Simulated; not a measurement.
# Cr3Al3W3, a composed functional: a self-consistent calculation at fixed positions

Program: an electronic-structure code (development build), plane waves with its own PAW datasets. The cell is a known structure type with other elements put in, at an estimated volume. It was generated, and needn't be a real material.

## Input

Lengths are in Å, energies in eV and positions fractional. Keys for the starting density, mixing and convergence are left out.

```yaml
crystal:
  lattice:
    - [6.297227, 0.0, 0.0]
    - [-3.148614, 5.453559, 0.0]
    - [0.0, 0.0, 3.236876]
  atoms:
    - { symbol: Cr, position: [0.2536, 0.0, 0.0] }
    - { symbol: Cr, position: [0.7464, 0.7464, 0.0] }
    - { symbol: Cr, position: [0.0, 0.2536, 0.0] }
    - { symbol: Al, position: [0.3333, 0.6667, 0.0] }
    - { symbol: Al, position: [0.6667, 0.3333, 0.0] }
    - { symbol: W, position: [0.5937, 0.0, 0.5] }
    - { symbol: W, position: [0.4063, 0.4063, 0.5] }
    - { symbol: W, position: [0.0, 0.5937, 0.5] }
    - { symbol: Al, position: [0.0, 0.0, 0.5] }
kpoints:
  mp_grid: { grid: [4, 4, 6], shift: [0.0, 0.0, 0.5] }
magnetization:
  spin_polarized: false
scf:
  occupations: { method: gaussian, width: 0.0435 }
  lower_state_search: "off"
hamiltonian:
  pseudopotentials: { kind: paw }
  xc: { exchange: { rpbe: 0.17, b88: 0.83 }, correlation: pbesol }
basis:
  ecutwfc: 420
```

## Result

- Free energy: -43082.7954 eV per cell, -4786.9773 eV per atom (its zero depends on the PAW datasets)
- Energy extrapolated to zero smearing: -43082.7940 eV per cell
- Valence electrons: 93
- k-points at the start of the run: 21
- Spin: not polarised

Electrons near each atom are the smooth valence density's integral over a sphere (radii in Å: Cr 1.40, Al 1.40, W 1.40). The spheres may overlap, only waves up to 11 Å⁻¹ are summed, and the values aren't ionic charges.

| Atom | Electrons |
|---|---|
| Cr 1 | 14.18 |
| Cr 2 | 14.17 |
| Cr 3 | 14.18 |
| Al 4 | 3.46 |
| Al 5 | 3.46 |
| W 6 | 12.76 |
| W 7 | 12.76 |
| W 8 | 12.76 |
| Al 9 | 3.69 |

Long-wave Fourier components of the smooth valence density, as its integral over the cell times exp(-iG·r), in electrons:

| h k l | d, Å | Re | Im |
|---|---|---|---|
| 1 -1 0 | 5.454 | 4.22 | 0.00 |
| 0 1 0 | 5.454 | 4.22 | 0.00 |
| 1 0 0 | 5.454 | 4.22 | 0.00 |
| 0 0 1 | 3.237 | 6.66 | 0.00 |
| 1 -2 0 | 3.149 | -18.0 | -4.13 |
| 2 -1 0 | 3.149 | -18.0 | 4.13 |
| 1 1 0 | 3.149 | -18.0 | -4.13 |
| 1 -1 1 | 2.784 | 12.2 | 0.00 |
| 1 -1 -1 | 2.784 | 12.2 | 0.00 |
| 0 1 1 | 2.784 | 12.2 | 0.00 |
| 0 1 -1 | 2.784 | 12.2 | 0.00 |
| 1 0 1 | 2.784 | 12.2 | 0.00 |
| 1 0 -1 | 2.784 | 12.2 | 0.00 |
| 2 -2 0 | 2.727 | 2.81 | 0.00 |

This state isn't known to be the ground state.
